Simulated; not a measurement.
# HgS4Cd, a composed functional: a self-consistent calculation at fixed positions

Program: an electronic-structure code (development build), plane waves with its own PAW datasets. The cell is strained, with displaced atoms. It was generated, and needn't be a real material.

## Input

Lengths are in Å, energies in eV and positions fractional. Keys for the starting density, mixing and convergence are left out.

```yaml
crystal:
  lattice:
    - [0.004836, -0.004269, 4.249953]
    - [5.627429, -5.622385, 2.137047]
    - [5.629794, 5.629586, -2.124226]
  atoms:
    - { symbol: Hg, position: [0.992204, 0.996028, 0.001823] }
    - { symbol: S, position: [0.415799, 0.006107, 0.283802] }
    - { symbol: S, position: [0.568211, 0.288735, 0.988724] }
    - { symbol: S, position: [0.14275, 0.987345, 0.715831] }
    - { symbol: S, position: [0.849727, 0.725953, 0.008557] }
    - { symbol: Cd, position: [0.755721, 0.501589, 0.496342] }
kpoints:
  mp_grid: { grid: [5, 3, 3], shift: [0.0, 0.5, 0.5] }
magnetization:
  spin_polarized: false
scf:
  occupations: { method: fermi_dirac }
  lower_state_search: "off"
hamiltonian:
  pseudopotentials: { kind: paw }
  xc: { exchange: r2scan, correlation: pbe }
basis:
  ecutwfc: 500
```

## Result

- Free energy: -25707.1817 eV per cell, -4284.5303 eV per atom (its zero depends on the PAW datasets)
- Energy extrapolated to zero smearing: -25706.9072 eV per cell
- Valence electrons: 64
- k-points at the start of the run: 23
- Spin: not polarised

Electrons near each atom are the smooth valence density's integral over a sphere (radii in Å: Hg 1.40, S 1.32, Cd 1.40). The spheres may overlap, only waves up to 11 Å⁻¹ are summed, and the values aren't ionic charges.

| Atom | Electrons |
|---|---|
| Hg 1 | 18.51 |
| S 2 | 4.89 |
| S 3 | 4.88 |
| S 4 | 4.87 |
| S 5 | 4.93 |
| Cd 6 | 18.41 |

Long-wave Fourier components of the smooth valence density, as its integral over the cell times exp(-iG·r), in electrons:

| h k l | d, Å | Re | Im |
|---|---|---|---|
| 0 0 1 | 7.962 | 8.37 | -0.55 |
| 0 1 0 | 7.952 | 8.53 | 0.95 |
| 0 1 1 | 5.629 | 30.6 | 0.43 |
| 0 1 -1 | 5.624 | 30.5 | 0.14 |
| 0 0 2 | 3.981 | 31.0 | 0.48 |
| 1 1 0 | 3.979 | 12.5 | -14.3 |
| 1 1 -1 | 3.978 | 14.3 | 16.3 |
| 0 2 0 | 3.976 | 30.9 | 1.38 |
| 1 0 -1 | 3.973 | 11.9 | -14.1 |
| 1 0 0 | 3.973 | 13.4 | 16.1 |
| 0 1 2 | 3.561 | -7.03 | -0.61 |
| 0 1 -2 | 3.558 | -8.89 | 1.54 |
| 0 2 1 | 3.558 | -9.03 | 0.91 |
| 0 2 -1 | 3.556 | -7.25 | 2.06 |

This state isn't known to be the ground state.
